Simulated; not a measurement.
# Li4Cl4O8, PBE: a self-consistent calculation at fixed positions

Program: an electronic-structure code (development build), plane waves with its own PAW datasets. The cell is strained, with displaced atoms. It was generated, and needn't be a real material.

## Input

Lengths are in Å, energies in eV and positions fractional. Keys for the starting density, mixing and convergence are left out.

```yaml
crystal:
  lattice:
    - [4.662275, -0.066171, 0.027477]
    - [-0.066171, 4.592977, -0.00548]
    - [0.05992, -0.011949, 10.200029]
  atoms:
    - { symbol: Li, position: [0.246522, 0.732159, 0.245564] }
    - { symbol: Li, position: [0.707048, 0.221782, 0.752196] }
    - { symbol: Li, position: [0.752414, 0.263991, 0.24262] }
    - { symbol: Li, position: [0.288206, 0.744332, 0.762801] }
    - { symbol: Cl, position: [0.777406, 0.732672, 0.063828] }
    - { symbol: Cl, position: [0.774836, 0.740621, 0.567098] }
    - { symbol: Cl, position: [0.262611, 0.247775, 0.44611] }
    - { symbol: Cl, position: [0.252715, 0.270026, 0.935313] }
    - { symbol: O, position: [0.52908, 0.562938, 0.167135] }
    - { symbol: O, position: [0.93225, 0.545, 0.668883] }
    - { symbol: O, position: [0.943765, 0.943141, 0.174536] }
    - { symbol: O, position: [0.553202, 0.919701, 0.650382] }
    - { symbol: O, position: [0.027472, 0.450156, 0.353564] }
    - { symbol: O, position: [0.450643, 0.394455, 0.824587] }
    - { symbol: O, position: [0.413151, 0.050747, 0.356582] }
    - { symbol: O, position: [0.049976, 0.020926, 0.836076] }
kpoints:
  mp_grid: { grid: [4, 4, 2], shift: [0.5, 0.5, 0.5] }
magnetization:
  spin_polarized: false
scf:
  occupations: { method: methfessel_paxton, width: 0.0458 }
  lower_state_search: "off"
hamiltonian:
  pseudopotentials: { kind: paw }
  xc: pbe
basis:
  ecutwfc: 420
```

## Result

- Free energy: -9665.9039 eV per cell, -604.1190 eV per atom (its zero depends on the PAW datasets)
- Energy extrapolated to zero smearing: -9665.9039 eV per cell
- Valence electrons: 88
- k-points at the start of the run: 16
- Spin: not polarised

Electrons near each atom are the smooth valence density's integral over a sphere (radii in Å: Li 1.40, Cl 1.28, O 0.95). The spheres may overlap, only waves up to 11 Å⁻¹ are summed, and the values aren't ionic charges.

| Atom | Electrons |
|---|---|
| Li 1 | 4.19 |
| Li 2 | 4.59 |
| Li 3 | 3.73 |
| Li 4 | 3.92 |
| Cl 5 | 6.67 |
| Cl 6 | 7.32 |
| Cl 7 | 7.32 |
| Cl 8 | 6.94 |
| O 9 | 5.64 |
| O 10 | 5.77 |
| O 11 | 5.66 |
| O 12 | 5.82 |
| O 13 | 5.62 |
| O 14 | 5.86 |
| O 15 | 5.92 |
| O 16 | 5.56 |

Long-wave Fourier components of the smooth valence density, as its integral over the cell times exp(-iG·r), in electrons:

| h k l | d, Å | Re | Im |
|---|---|---|---|
| 0 0 1 | 10.200 | -1.98 | 1.10 |
| 0 0 2 | 5.100 | -13.6 | 0.32 |
| 1 0 0 | 4.661 | 0.44 | -0.34 |
| 0 1 0 | 4.592 | -0.84 | 0.73 |
| 1 0 1 | 4.258 | -0.18 | -1.69 |
| 1 0 -1 | 4.220 | 1.19 | 1.54 |
| 0 1 -1 | 4.190 | -1.55 | -0.56 |
| 0 1 1 | 4.184 | 0.67 | 0.75 |
| 1 0 2 | 3.461 | 22.6 | -0.34 |
| 1 0 -2 | 3.420 | -21.0 | -1.81 |
| 0 1 -2 | 3.416 | -22.0 | -2.36 |
| 0 1 2 | 3.409 | 22.5 | 0.42 |
| 0 0 3 | 3.400 | -2.35 | -1.92 |
| 1 -1 0 | 3.319 | 10.9 | -3.82 |

This state isn't known to be the ground state.
